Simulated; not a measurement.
# Ba2CuBrO2, HSE06: a self-consistent calculation at fixed positions

Program: an electronic-structure code (development build), plane waves with its own PAW datasets. The cell is strained, with displaced atoms. It was generated, and needn't be a real material.

## Input

Lengths are in Å, energies in eV and positions fractional. Keys for the starting density, mixing and convergence are left out.

```yaml
crystal:
  lattice:
    - [4.37252, 0.165895, 0.030085]
    - [-2.042591, 3.640929, -0.005021]
    - [-2.06946, 1.18485, 9.844916]
  atoms:
    - { symbol: Ba, position: [0.769475, 0.252753, 0.240496], spin: 0.0 }
    - { symbol: Ba, position: [0.281009, 0.761725, 0.751179], spin: 0.0 }
    - { symbol: Cu, position: [0.523889, 0.500102, 0.502178], spin: 1.0 }
    - { symbol: Br, position: [0.0177, 0.000792, 0.001288], spin: 0.0 }
    - { symbol: O, position: [0.425694, 0.567331, 0.31289], spin: 0.0 }
    - { symbol: O, position: [0.528695, 0.42991, 0.687853], spin: 0.0 }
kpoints:
  mp_grid: { grid: [3, 3, 1], shift: [0, 0, 0] }
magnetization:
  spin_polarized: true
scf:
  occupations: { method: fermi_dirac }
hamiltonian:
  pseudopotentials: { kind: paw }
  xc: hse06
basis:
  ecutwfc: 420
```

## Result

The hybrid ran on the mesh above. Its free energy and density were then corrected to a 5×5×2 mesh, by adding the change that a PBE run showed between the two meshes.

- Free energy: -22459.8032 eV per cell, -3743.3005 eV per atom (its zero depends on the PAW datasets)
- Valence electrons: 58
- k-points at the start of the run: 5
- Spin: collinear, with every site's spin moment under 0.01 μB

Electrons near each atom are the smooth valence density's integral over a sphere (radii in Å: Ba 1.40, Cu 1.40, Br 1.40, O 0.95). The spheres may overlap, only waves up to 11 Å⁻¹ are summed, and the values aren't ionic charges.

| Atom | Electrons |
|---|---|
| Ba 1 | 7.37 |
| Ba 2 | 7.42 |
| Cu 3 | 18.96 |
| Br 4 | 6.15 |
| O 5 | 5.66 |
| O 6 | 5.71 |

Long-wave Fourier components of the smooth valence density, as its integral over the cell times exp(-iG·r), in electrons:

| h k l | d, Å | Re | Im |
|---|---|---|---|
| 0 0 1 | 9.856 | -15.9 | 0.22 |
| 0 0 2 | 4.928 | 1.46 | -1.16 |
| 1 0 0 | 3.868 | -21.9 | 0.53 |
| 1 0 -1 | 3.752 | 17.0 | 0.17 |
| 0 1 0 | 3.685 | -20.9 | -0.09 |
| 1 -1 -1 | 3.611 | -21.2 | 0.51 |
| 0 1 1 | 3.608 | 17.8 | -0.05 |
| 1 -1 0 | 3.544 | 17.5 | -0.74 |
| 1 0 1 | 3.466 | 28.2 | -3.98 |
| 0 1 -1 | 3.314 | 26.4 | -0.37 |
| 0 0 3 | 3.285 | -3.55 | 0.40 |
| 1 -1 -2 | 3.256 | 25.8 | -3.45 |
| 1 0 -2 | 3.231 | -7.59 | 2.25 |
| 0 1 2 | 3.153 | -9.10 | 0.36 |

This state isn't known to be the ground state.
